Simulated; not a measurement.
# NCoCa3, a composed functional: a self-consistent calculation at fixed positions

Program: an electronic-structure code (development build), plane waves with its own PAW datasets. The cell is a known structure type with other elements put in, at an estimated volume. It was generated, and needn't be a real material.

## Input

Lengths are in Å, energies in eV and positions fractional. Keys for the starting density, mixing and convergence are left out.

```yaml
crystal:
  lattice:
    - [4.774606, 0.0, 0.0]
    - [0.0, 4.774606, 0.0]
    - [0.0, 0.0, 4.774606]
  atoms:
    - { symbol: "N", position: [0.0, 0.0, 0.0] }
    - { symbol: Co, position: [0.5, 0.5, 0.5], spin: 3.0 }
    - { symbol: Ca, position: [0.0, 0.5, 0.5] }
    - { symbol: Ca, position: [0.5, 0.0, 0.5] }
    - { symbol: Ca, position: [0.5, 0.5, 0.0] }
kpoints:
  mp_grid: { grid: [4, 4, 4], shift: [0, 0, 0] }
magnetization:
  spin_polarized: true
scf:
  occupations: { method: fermi_dirac }
hamiltonian:
  pseudopotentials: { kind: paw }
  xc:
    exchange: pbe
    correlation: pbe
    exx: [{ coeff: 0.391, omega: 0.931 }, { coeff: 0.092 }]
basis:
  ecutwfc: 420
```

## Result

- Free energy: -10954.7705 eV per cell, -2190.9541 eV per atom (its zero depends on the PAW datasets)
- Energy extrapolated to zero smearing: -10954.7570 eV per cell
- Valence electrons: 52
- k-points at the start of the run: 10
- Spin: collinear, with every site's spin moment under 0.01 μB

Electrons near each atom are the smooth valence density's integral over a sphere (radii in Å: N 1.02, Co 1.39, Ca 1.40). The spheres may overlap, only waves up to 11 Å⁻¹ are summed, and the values aren't ionic charges.

| Atom | Electrons |
|---|---|
| N 1 | 4.31 |
| Co 2 | 17.33 |
| Ca 3 | 8.71 |
| Ca 4 | 8.71 |
| Ca 5 | 8.71 |

Long-wave Fourier components of the smooth valence density, as its integral over the cell times exp(-iG·r), in electrons:

| h k l | d, Å | Re | Im |
|---|---|---|---|
| 0 0 1 | 4.775 | -18.3 | 0.00 |
| 0 1 0 | 4.775 | -18.3 | 0.00 |
| 1 0 0 | 4.775 | -18.3 | 0.00 |
| 0 1 1 | 3.376 | 11.3 | 0.00 |
| 0 1 -1 | 3.376 | 11.3 | 0.00 |
| 1 0 1 | 3.376 | 11.3 | 0.00 |
| 1 0 -1 | 3.376 | 11.3 | 0.00 |
| 1 1 0 | 3.376 | 11.3 | 0.00 |
| 1 -1 0 | 3.376 | 11.3 | 0.00 |
| 1 1 1 | 2.757 | 6.53 | 0.00 |
| 1 1 -1 | 2.757 | 6.53 | 0.00 |
| 1 -1 1 | 2.757 | 6.53 | 0.00 |
| 1 -1 -1 | 2.757 | 6.53 | 0.00 |
| 0 0 2 | 2.387 | 27.2 | 0.00 |

This state isn't known to be the ground state.
